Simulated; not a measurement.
# Se4Ga2Zn, PBE: a self-consistent calculation at fixed positions

Program: an electronic-structure code (development build), plane waves with its own PAW datasets. The cell is a known structure type with other elements put in, then strained and with its atoms displaced. It was generated, and needn't be a real material.

## Input

Lengths are in Å, energies in eV and positions fractional. Keys for the starting density, mixing and convergence are left out.

```yaml
crystal:
  lattice:
    - [1.8e-05, 5.430652, 7.8e-05]
    - [5.430635, 1.8e-05, -3.3e-05]
    - [2.715359, 2.715257, -5.430031]
  atoms:
    - { symbol: Se, position: [0.376127, 0.428681, 0.698927] }
    - { symbol: Se, position: [0.635933, 0.110345, 0.237035] }
    - { symbol: Se, position: [0.903173, 0.870906, 0.734202] }
    - { symbol: Se, position: [0.100559, 0.650196, 0.270345] }
    - { symbol: Ga, position: [0.748079, 0.233931, 0.502346] }
    - { symbol: Zn, position: [0.994086, 0.006239, 0.993133] }
    - { symbol: Ga, position: [0.473787, 0.5268, 0.965678] }
kpoints:
  mp_grid: { grid: [4, 4, 4], shift: [0.0, 0.0, 0.0] }
magnetization:
  spin_polarized: false
scf:
  occupations: { method: fermi_dirac }
  lower_state_search: "off"
hamiltonian:
  pseudopotentials: { kind: paw }
  xc: pbe
basis:
  ecutwfc: 420
```

## Result

- Free energy: -32764.9684 eV per cell, -4680.7098 eV per atom (its zero depends on the PAW datasets)
- Energy extrapolated to zero smearing: -32764.9683 eV per cell
- Valence electrons: 102
- k-points at the start of the run: 36
- Spin: not polarised

Electrons near each atom are the smooth valence density's integral over a sphere (radii in Å: Se 1.40, Ga 1.40, Zn 1.40). The spheres may overlap, only waves up to 11 Å⁻¹ are summed, and the values aren't ionic charges.

| Atom | Electrons |
|---|---|
| Se 1 | 15.13 |
| Se 2 | 15.16 |
| Se 3 | 15.14 |
| Se 4 | 15.11 |
| Ga 5 | 12.22 |
| Zn 6 | 11.68 |
| Ga 7 | 12.09 |

Long-wave Fourier components of the smooth valence density, as its integral over the cell times exp(-iG·r), in electrons:

| h k l | d, Å | Re | Im |
|---|---|---|---|
| 0 0 1 | 5.430 | 3.78 | 2.32 |
| 1 0 0 | 4.857 | 2.77 | 10.0 |
| 0 1 1 | 4.857 | 1.18 | 4.34 |
| 0 1 0 | 4.857 | 0.10 | -3.16 |
| 1 0 1 | 4.857 | 3.38 | -10.1 |
| 1 1 1 | 3.840 | 8.99 | 2.13 |
| 1 -1 0 | 3.840 | 8.61 | 4.64 |
| 1 -1 -1 | 3.135 | 25.9 | -42.3 |
| 1 1 0 | 3.135 | 32.3 | 45.0 |
| 1 1 2 | 3.135 | 29.3 | -38.5 |
| 1 -1 1 | 3.135 | 18.9 | 47.2 |
| 1 0 -1 | 3.012 | -3.30 | -5.19 |
| 0 1 2 | 3.012 | -5.81 | -15.1 |
| 0 1 -1 | 3.012 | 4.35 | 14.5 |

This state isn't known to be the ground state.
